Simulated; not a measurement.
# ZnZr2N2, PBE: a self-consistent calculation at fixed positions

Program: an electronic-structure code (development build), plane waves with its own PAW datasets. The cell is a known structure type with other elements put in, then strained and with its atoms displaced. It was generated, and needn't be a real material.

## Input

Lengths are in Å, energies in eV and positions fractional. Keys for the starting density, mixing and convergence are left out.

```yaml
crystal:
  lattice:
    - [-0.017058, 3.323227, -0.038986]
    - [3.231339, -0.017058, -0.022031]
    - [1.646051, 1.721942, -5.732876]
  atoms:
    - { symbol: Zn, position: [0.991941, 0.009804, 0.999831] }
    - { symbol: Zr, position: [0.329572, 0.330801, 0.340563] }
    - { symbol: Zr, position: [0.65556, 0.659914, 0.667163] }
    - { symbol: "N", position: [0.128644, 0.153627, 0.711262] }
    - { symbol: "N", position: [0.839774, 0.855097, 0.286165] }
kpoints:
  mp_grid: { grid: [6, 6, 3], shift: [0.5, 0.0, 0.0] }
magnetization:
  spin_polarized: false
scf:
  occupations: { method: fermi_dirac }
  lower_state_search: "off"
hamiltonian:
  pseudopotentials: { kind: paw }
  xc: pbe
basis:
  ecutwfc: 420
```

## Result

- Free energy: -12457.5159 eV per cell, -2491.5032 eV per atom (its zero depends on the PAW datasets)
- Energy extrapolated to zero smearing: -12457.4838 eV per cell
- Valence electrons: 46
- k-points at the start of the run: 54
- Spin: not polarised

Electrons near each atom are the smooth valence density's integral over a sphere (radii in Å: Zn 1.40, Zr 1.40, N 1.02). The spheres may overlap, only waves up to 11 Å⁻¹ are summed, and the values aren't ionic charges.

| Atom | Electrons |
|---|---|
| Zn 1 | 13.22 |
| Zr 2 | 10.48 |
| Zr 3 | 10.46 |
| N 4 | 5.22 |
| N 5 | 5.21 |

Long-wave Fourier components of the smooth valence density, as its integral over the cell times exp(-iG·r), in electrons:

| h k l | d, Å | Re | Im |
|---|---|---|---|
| 0 0 1 | 5.701 | -1.43 | 0.24 |
| 1 0 1 | 3.210 | 7.22 | 0.79 |
| 1 0 0 | 3.169 | 6.42 | 0.57 |
| 0 1 1 | 3.120 | 7.26 | -0.64 |
| 0 1 0 | 3.097 | 6.33 | -0.82 |
| 0 0 2 | 2.850 | -2.71 | 0.17 |
| 1 0 2 | 2.531 | 11.8 | -0.25 |
| 0 1 2 | 2.479 | 11.5 | -0.56 |
| 1 0 -1 | 2.472 | 11.4 | 0.54 |
| 0 1 -1 | 2.445 | 11.2 | 0.21 |
| 1 -1 0 | 2.329 | 20.8 | 1.62 |
| 1 1 1 | 2.304 | 20.5 | 0.77 |
| 1 -1 1 | 2.161 | 1.55 | 0.62 |
| 1 1 2 | 2.156 | 1.63 | -0.25 |

This state isn't known to be the ground state.
